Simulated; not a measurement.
# Fe, HSE06: a self-consistent calculation at fixed positions

Program: an electronic-structure code (development build), plane waves with its own PAW datasets. The system is an isolated atom, molecule or cluster in a periodic box.

## Input

Lengths are in Å, energies in eV and positions fractional. Keys for the starting density, mixing and convergence are left out.

```yaml
crystal:
  lattice:
    - [9.589618, 0.0, 0.0]
    - [0.0, 9.304899, 0.0]
    - [0.0, 0.0, 9.458715]
  atoms:
    - { symbol: Fe, position: [0.5, 0.5, 0.5], spin: 4.0 }
kpoints:
  mp_grid: { grid: [1, 1, 1], shift: [0, 0, 0] }
magnetization:
  spin_polarized: true
scf:
  occupations: { method: fermi_dirac, width: 0.0673 }
hamiltonian:
  pseudopotentials: { kind: paw }
  xc: hse06
basis:
  ecutwfc: 420
```

## Result

- Free energy: -4475.6559 eV per cell, -4475.6559 eV per atom (its zero depends on the PAW datasets)
- Energy extrapolated to zero smearing: -4475.6559 eV per cell
- Valence electrons: 16
- k-points at the start of the run: 1
- Spin: collinear
- Total spin moment of the cell: about 4.0 μB

Electrons near each atom are the smooth valence density's integral over a sphere (radii in Å: Fe 1.40). The spheres may overlap, only waves up to 11 Å⁻¹ are summed, and the values aren't ionic charges. The spin moments are the program's own, from other spheres that don't overlap.

| Atom | Electrons | Spin moment, μB |
|---|---|---|
| Fe 1 | 14.60 | 4.00 |

Long-wave Fourier components of the smooth valence density, as its integral over the cell times exp(-iG·r), in electrons:

| h k l | d, Å | Re | Im |
|---|---|---|---|
| 1 0 0 | 9.590 | -15.3 | 0.00 |
| 0 0 1 | 9.459 | -15.3 | 0.00 |
| 0 1 0 | 9.305 | -15.2 | 0.00 |
| 1 0 1 | 6.734 | 14.6 | 0.00 |
| 1 0 -1 | 6.734 | 14.6 | 0.00 |
| 1 1 0 | 6.678 | 14.6 | 0.00 |
| 1 -1 0 | 6.678 | 14.6 | 0.00 |
| 0 1 1 | 6.633 | 14.6 | 0.00 |
| 0 1 -1 | 6.633 | 14.6 | 0.00 |
| 1 1 1 | 5.455 | -14.0 | 0.00 |
| 1 1 -1 | 5.455 | -14.0 | 0.00 |
| 1 -1 1 | 5.455 | -14.0 | 0.00 |
| 1 -1 -1 | 5.455 | -14.0 | 0.00 |
| 2 0 0 | 4.795 | 13.5 | 0.00 |

This state isn't known to be the ground state.
